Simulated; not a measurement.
# Ag2Te2P2Se6, a composed functional: a self-consistent calculation at fixed positions

Program: an electronic-structure code (development build), plane waves with its own PAW datasets. The cell is a known structure type with other elements put in, at an estimated volume. It was generated, and needn't be a real material.

## Input

Lengths are in Å, energies in eV and positions fractional. Keys for the starting density, mixing and convergence are left out.

```yaml
crystal:
  lattice:
    - [6.237709, 3.65268, 0.0]
    - [6.237709, -3.65268, 0.0]
    - [-1.973893, -3.65268, -7.332447]
  atoms:
    - { symbol: Ag, position: [0.0527, 0.28499, 0.76771] }
    - { symbol: Ag, position: [0.9473, 0.71501, 0.23229] }
    - { symbol: Te, position: [0.2386, 0.7614, 0.0] }
    - { symbol: Te, position: [0.7614, 0.2386, 0.0] }
    - { symbol: P, position: [0.3787, 0.0303, 0.3484] }
    - { symbol: P, position: [0.6213, 0.9697, 0.6516] }
    - { symbol: Se, position: [0.42261, 0.2355, 0.18711] }
    - { symbol: Se, position: [0.57739, 0.7645, 0.81289] }
    - { symbol: Se, position: [0.99352, 0.80697, 0.67271] }
    - { symbol: Se, position: [0.52032, 0.67919, 0.32729] }
    - { symbol: Se, position: [0.00648, 0.19303, 0.32729] }
    - { symbol: Se, position: [0.47968, 0.32081, 0.67271] }
kpoints:
  mp_grid: { grid: [4, 3, 3], shift: [0.5, 0.0, 0.0] }
magnetization:
  spin_polarized: false
scf:
  occupations: { method: cold, width: 0.1151 }
  lower_state_search: "off"
hamiltonian:
  pseudopotentials: { kind: paw }
  xc: { exchange: { pbe: 0.17, rpbe: 0.83 }, correlation: lda }
basis:
  ecutwfc: 420
```

## Result

- Free energy: -64013.0772 eV per cell, -5334.4231 eV per atom (its zero depends on the PAW datasets)
- Energy extrapolated to zero smearing: -64013.0784 eV per cell
- Valence electrons: 176
- k-points at the start of the run: 18
- Spin: not polarised

Electrons near each atom are the smooth valence density's integral over a sphere (radii in Å: Ag 1.40, Te 1.40, P 1.39, Se 1.40). The spheres may overlap, only waves up to 11 Å⁻¹ are summed, and the values aren't ionic charges.

| Atom | Electrons |
|---|---|
| Ag 1 | 17.72 |
| Ag 2 | 17.72 |
| Te 3 | 14.19 |
| Te 4 | 14.19 |
| P 5 | 4.90 |
| P 6 | 4.90 |
| Se 7 | 15.01 |
| Se 8 | 15.01 |
| Se 9 | 15.16 |
| Se 10 | 15.16 |
| Se 11 | 15.16 |
| Se 12 | 15.16 |

Long-wave Fourier components of the smooth valence density, as its integral over the cell times exp(-iG·r), in electrons:

| h k l | d, Å | Re | Im |
|---|---|---|---|
| 0 0 1 | 7.332 | 11.6 | 0.00 |
| 0 1 0 | 6.048 | 2.36 | 0.00 |
| 1 0 -1 | 6.048 | 2.36 | 0.00 |
| 1 1 0 | 6.023 | 5.41 | 0.00 |
| 0 1 1 | 5.486 | 3.39 | 0.00 |
| 1 0 0 | 5.486 | 3.39 | 0.00 |
| 1 1 -1 | 5.392 | 14.2 | 0.00 |
| 1 1 1 | 4.155 | 11.4 | 0.00 |
| 0 1 -1 | 4.129 | -4.35 | 0.00 |
| 1 0 -2 | 4.129 | -4.35 | 0.00 |
| 0 0 2 | 3.666 | -51.9 | 0.00 |
| 1 -1 -1 | 3.653 | -12.7 | 0.00 |
| 0 1 2 | 3.620 | -3.85 | 0.00 |
| 1 0 1 | 3.620 | -3.85 | 0.00 |

This state isn't known to be the ground state.
